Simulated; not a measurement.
# Na2C4Ag2N4, r2SCAN: a self-consistent calculation at fixed positions

Program: an electronic-structure code (development build), plane waves with its own PAW datasets. The cell is strained, with displaced atoms. It was generated, and needn't be a real material.

## Input

Lengths are in Å, energies in eV and positions fractional. Keys for the starting density, mixing and convergence are left out.

```yaml
crystal:
  lattice:
    - [0.003206, 3.595803, 0.000211]
    - [3.247504, -1.795062, -0.015966]
    - [0.697194, -0.000448, -16.75099]
  atoms:
    - { symbol: Na, position: [0.961255, 0.005909, 0.252923] }
    - { symbol: Na, position: [0.03956, 0.001485, 0.750547] }
    - { symbol: C, position: [0.822586, 0.392602, 0.892987] }
    - { symbol: C, position: [0.417311, 0.603482, 0.607288] }
    - { symbol: C, position: [0.199408, 0.615815, 0.11335] }
    - { symbol: C, position: [0.581367, 0.385234, 0.392376] }
    - { symbol: Ag, position: [0.496842, 0.485232, 0.501239] }
    - { symbol: Ag, position: [0.016786, 0.510456, 0.998591] }
    - { symbol: "N", position: [0.68855, 0.320126, 0.828634] }
    - { symbol: "N", position: [0.371582, 0.67924, 0.67148] }
    - { symbol: "N", position: [0.314408, 0.673158, 0.175408] }
    - { symbol: "N", position: [0.630533, 0.313936, 0.324865] }
kpoints:
  mp_grid: { grid: [6, 6, 1], shift: [0.0, 0.5, 0.0] }
magnetization:
  spin_polarized: false
scf:
  occupations: { method: fermi_dirac }
  lower_state_search: "off"
hamiltonian:
  pseudopotentials: { kind: paw }
  xc: r2scan
basis:
  ecutwfc: 500
```

## Result

- Free energy: -20730.4878 eV per cell, -1727.5407 eV per atom (its zero depends on the PAW datasets)
- Energy extrapolated to zero smearing: -20730.4878 eV per cell
- Valence electrons: 92
- k-points at the start of the run: 18
- Spin: not polarised

Electrons near each atom are the smooth valence density's integral over a sphere (radii in Å: Na 1.40, C 1.06, Ag 1.40, N 1.02). The spheres may overlap, only waves up to 11 Å⁻¹ are summed, and the values aren't ionic charges.

| Atom | Electrons |
|---|---|
| Na 1 | 8.34 |
| Na 2 | 8.30 |
| C 3 | 4.70 |
| C 4 | 4.75 |
| C 5 | 4.85 |
| C 6 | 4.53 |
| Ag 7 | 18.51 |
| Ag 8 | 18.42 |
| N 9 | 5.34 |
| N 10 | 5.37 |
| N 11 | 5.49 |
| N 12 | 5.25 |

Long-wave Fourier components of the smooth valence density, as the integral over the cell of the density times exp(-iG·r), in electrons:

| h k l | d, Å | Re | Im |
|---|---|---|---|
| 0 0 1 | 16.747 | -0.21 | 0.07 |
| 0 0 2 | 8.374 | 10.8 | 0.37 |
| 0 0 3 | 5.582 | 0.05 | 1.69 |
| 0 0 4 | 4.187 | 28.7 | -0.16 |
| 0 0 5 | 3.349 | -0.38 | 1.06 |
| 0 1 0 | 3.246 | -26.5 | -0.80 |
| 0 1 1 | 3.214 | -0.37 | 1.84 |
| 0 1 -1 | 3.159 | -0.01 | 2.30 |
| 1 0 0 | 3.148 | 3.15 | -1.79 |
| 1 -1 0 | 3.143 | 3.23 | 0.24 |
| 1 0 1 | 3.106 | 32.0 | -0.81 |
| 1 -1 -1 | 3.102 | -32.5 | 1.23 |
| 1 0 -1 | 3.081 | 30.3 | -1.27 |
| 1 -1 1 | 3.077 | -30.0 | 1.67 |

This state isn't known to be the ground state.
